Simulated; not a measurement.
# W4Y2Cu2O16, r2SCAN: a self-consistent calculation at fixed positions

Program: an electronic-structure code (development build), plane waves with its own PAW datasets. The cell is disordered. It was generated, and needn't be a real material.

## Input

Lengths are in Å, energies in eV and positions fractional. Keys for the starting density, mixing and convergence are left out.

```yaml
crystal:
  lattice:
    - [6.343542, -1.157932, -0.752218]
    - [-1.231554, 7.137133, 1.371774]
    - [0.920576, -0.857913, 6.709172]
  atoms:
    - { symbol: W, position: [0.032949, 0.95306, 0.285721] }
    - { symbol: W, position: [0.415459, 0.534867, 0.874095] }
    - { symbol: W, position: [0.550667, 0.737225, 0.251455] }
    - { symbol: W, position: [0.982008, 0.872454, 0.724898] }
    - { symbol: "Y", position: [0.778649, 0.169771, 0.53316] }
    - { symbol: "Y", position: [0.892104, 0.377649, 0.969875] }
    - { symbol: Cu, position: [0.408712, 0.21432, 0.103816] }
    - { symbol: Cu, position: [0.307047, 0.858492, 0.975454] }
    - { symbol: O, position: [0.828158, 0.977511, 0.005515] }
    - { symbol: O, position: [0.644558, 0.079647, 0.189078] }
    - { symbol: O, position: [0.533743, 0.132384, 0.838222] }
    - { symbol: O, position: [0.141042, 0.293152, 0.707487] }
    - { symbol: O, position: [0.662374, 0.377182, 0.287897] }
    - { symbol: O, position: [0.639985, 0.690789, 0.58815] }
    - { symbol: O, position: [0.37489, 0.223779, 0.684819] }
    - { symbol: O, position: [0.169389, 0.696448, 0.2541] }
    - { symbol: O, position: [0.39352, 0.963147, 0.400336] }
    - { symbol: O, position: [0.844204, 0.613241, 0.294568] }
    - { symbol: O, position: [0.115305, 0.147327, 0.927138] }
    - { symbol: O, position: [0.402476, 0.917115, 0.657892] }
    - { symbol: O, position: [0.071795, 0.452953, 0.335333] }
    - { symbol: O, position: [0.440424, 0.420635, 0.409989] }
    - { symbol: O, position: [0.205756, 0.676832, 0.67249] }
    - { symbol: O, position: [0.612398, 0.872369, 0.792988] }
kpoints:
  mp_grid: { grid: [3, 3, 3], shift: [0.5, 0.5, 0.5] }
magnetization:
  spin_polarized: false
scf:
  occupations: { method: fermi_dirac }
  lower_state_search: "off"
hamiltonian:
  pseudopotentials: { kind: paw }
  xc: r2scan
basis:
  ecutwfc: 500
```

## Result

- Free energy: -71614.1728 eV per cell, -2983.9239 eV per atom (its zero depends on the PAW datasets)
- Energy extrapolated to zero smearing: -71613.9218 eV per cell
- Valence electrons: 212
- k-points at the start of the run: 14
- Spin: not polarised

Electrons near each atom are the smooth valence density's integral over a sphere (radii in Å: W 1.40, Y 1.40, Cu 1.40, O 0.95). The spheres may overlap, only waves up to 11 Å⁻¹ are summed, and the values aren't ionic charges.

| Atom | Electrons |
|---|---|
| W 1 | 11.92 |
| W 2 | 11.84 |
| W 3 | 11.78 |
| W 4 | 11.82 |
| Y 5 | 8.68 |
| Y 6 | 8.61 |
| Cu 7 | 18.53 |
| Cu 8 | 18.51 |
| O 9 | 5.47 |
| O 10 | 5.53 |
| O 11 | 5.54 |
| O 12 | 5.50 |
| O 13 | 5.47 |
| O 14 | 5.45 |
| O 15 | 5.38 |
| O 16 | 5.45 |
| O 17 | 5.43 |
| O 18 | 5.45 |
| O 19 | 5.48 |
| O 20 | 5.43 |
| O 21 | 5.41 |
| O 22 | 5.33 |
| O 23 | 5.42 |
| O 24 | 5.49 |

Long-wave Fourier components of the smooth valence density, as the integral over the cell of the density times exp(-iG·r), in electrons:

| h k l | d, Å | Re | Im |
|---|---|---|---|
| 0 1 0 | 6.873 | 26.6 | 6.57 |
| 0 0 1 | 6.810 | 23.2 | -5.18 |
| 1 0 0 | 6.053 | -25.7 | -20.9 |
| 1 -1 0 | 5.664 | -4.06 | -9.00 |
| 0 1 1 | 4.981 | 8.57 | -0.04 |
| 0 1 -1 | 4.705 | 14.0 | -13.7 |
| 1 0 1 | 4.660 | -1.08 | -14.7 |
| 1 0 -1 | 4.399 | -22.1 | -20.4 |
| 1 -1 1 | 4.370 | -22.0 | -3.71 |
| 1 -1 -1 | 4.339 | 8.71 | -9.86 |
| 1 1 0 | 3.900 | 5.45 | 1.06 |
| 1 -2 0 | 3.595 | 6.41 | -3.72 |
| 1 1 1 | 3.491 | 1.59 | -2.98 |
| 0 2 0 | 3.437 | -13.3 | 13.6 |

This state isn't known to be the ground state.
